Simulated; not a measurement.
# La2PdO4, PBEsol: a self-consistent calculation at fixed positions

Program: an electronic-structure code (development build), plane waves with its own PAW datasets. The cell is strained, with displaced atoms. It was generated, and needn't be a real material.

## Input

Lengths are in Å, energies in eV and positions fractional. Keys for the starting density, mixing and convergence are left out.

```yaml
crystal:
  lattice:
    - [0.012095, 4.125525, 0.035089]
    - [4.090287, 0.012095, -0.001905]
    - [2.054156, 2.014207, -6.327008]
  atoms:
    - { symbol: La, position: [0.35715, 0.330608, 0.309659] }
    - { symbol: La, position: [0.672998, 0.637993, 0.689929] }
    - { symbol: Pd, position: [0.995783, 0.066712, 0.9457] }
    - { symbol: O, position: [0.513459, 0.998476, 0.00285] }
    - { symbol: O, position: [0.037115, 0.494452, 0.035864] }
    - { symbol: O, position: [0.708956, 0.233483, 0.509077] }
    - { symbol: O, position: [0.30065, 0.747846, 0.471798] }
kpoints:
  mp_grid: { grid: [5, 5, 3], shift: [0.0, 0.0, 0.0] }
magnetization:
  spin_polarized: false
scf:
  occupations: { method: fermi_dirac, width: 0.0118 }
  lower_state_search: "off"
hamiltonian:
  pseudopotentials: { kind: paw }
  xc: pbesol
basis:
  ecutwfc: 420
```

## Result

- Free energy: -21479.5079 eV per cell, -3068.5011 eV per atom (its zero depends on the PAW datasets)
- Energy extrapolated to zero smearing: -21479.5079 eV per cell
- Valence electrons: 64
- k-points at the start of the run: 38
- Spin: not polarised

Electrons near each atom are the smooth valence density's integral over a sphere (radii in Å: La 1.40, Pd 1.40, O 0.95). The spheres may overlap, only waves up to 11 Å⁻¹ are summed, and the values aren't ionic charges.

| Atom | Electrons |
|---|---|
| La 1 | 8.36 |
| La 2 | 8.27 |
| Pd 3 | 17.43 |
| O 4 | 5.59 |
| O 5 | 5.53 |
| O 6 | 5.70 |
| O 7 | 5.69 |

Long-wave Fourier components of the smooth valence density, as its integral over the cell times exp(-iG·r), in electrons:

| h k l | d, Å | Re | Im |
|---|---|---|---|
| 0 0 1 | 6.343 | 8.76 | 3.31 |
| 1 0 0 | 3.943 | 4.16 | 0.26 |
| 1 0 1 | 3.903 | 7.26 | 3.92 |
| 0 1 1 | 3.894 | 8.00 | -0.65 |
| 0 1 0 | 3.892 | 6.33 | -6.38 |
| 0 0 2 | 3.171 | 20.6 | 6.46 |
| 1 0 -1 | 2.978 | 22.3 | -4.42 |
| 0 1 2 | 2.941 | 17.3 | 5.16 |
| 0 1 -1 | 2.938 | 14.5 | -8.11 |
| 1 0 2 | 2.928 | 14.6 | 4.41 |
| 1 1 1 | 2.913 | 1.99 | 0.90 |
| 1 -1 0 | 2.896 | 0.48 | 5.79 |
| 1 1 0 | 2.659 | 7.01 | -2.70 |
| 1 -1 -1 | 2.647 | 7.50 | 0.95 |

This state isn't known to be the ground state.
